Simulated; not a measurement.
# Y, PBE: a self-consistent calculation at fixed positions

Program: an electronic-structure code (development build), plane waves with its own PAW datasets. The system is an isolated atom, molecule or cluster in a periodic box.

## Input

Lengths are in Å, energies in eV and positions fractional. Keys for the starting density, mixing and convergence are left out.

```yaml
crystal:
  lattice:
    - [8.000024, 0.0, 0.0]
    - [0.0, 7.665887, 0.0]
    - [0.0, 0.0, 8.046996]
  atoms:
    - { symbol: "Y", position: [0.5, 0.5, 0.5], spin: 1.0 }
kpoints:
  mp_grid: { grid: [1, 1, 1], shift: [0.0, 0.0, 0.0] }
magnetization:
  spin_polarized: true
scf:
  occupations: { method: fermi_dirac }
hamiltonian:
  pseudopotentials: { kind: paw }
  xc: pbe
basis:
  ecutwfc: 420
```

## Result

- Free energy: -3844.8004 eV per cell, -3844.8004 eV per atom (its zero depends on the PAW datasets)
- Energy extrapolated to zero smearing: -3844.7552 eV per cell
- Valence electrons: 11
- k-points at the start of the run: 1
- Spin: collinear
- Total spin moment of the cell: about 1.0 μB

Electrons near each atom are the smooth valence density's integral over a sphere (radii in Å: Y 1.40). The spheres may overlap, only waves up to 11 Å⁻¹ are summed, and the values aren't ionic charges. The spin moments are the program's own, from other spheres that don't overlap.

| Atom | Electrons | Spin moment, μB |
|---|---|---|
| Y 1 | 8.69 | 0.96 |

Long-wave Fourier components of the smooth valence density, as its integral over the cell times exp(-iG·r), in electrons:

| h k l | d, Å | Re | Im |
|---|---|---|---|
| 0 0 1 | 8.047 | -9.44 | 0.00 |
| 1 0 0 | 8.000 | -9.42 | 0.00 |
| 0 1 0 | 7.666 | -9.31 | 0.00 |
| 1 0 1 | 5.673 | 8.27 | 0.00 |
| 1 0 -1 | 5.673 | 8.27 | 0.00 |
| 0 1 1 | 5.550 | 8.23 | 0.00 |
| 0 1 -1 | 5.550 | 8.23 | 0.00 |
| 1 1 0 | 5.535 | 8.22 | 0.00 |
| 1 -1 0 | 5.535 | 8.22 | 0.00 |
| 1 1 1 | 4.560 | -7.35 | 0.00 |
| 1 1 -1 | 4.560 | -7.35 | 0.00 |
| 1 -1 1 | 4.560 | -7.35 | 0.00 |
| 1 -1 -1 | 4.560 | -7.35 | 0.00 |
| 0 0 2 | 4.024 | 6.86 | 0.00 |

This state isn't known to be the ground state.
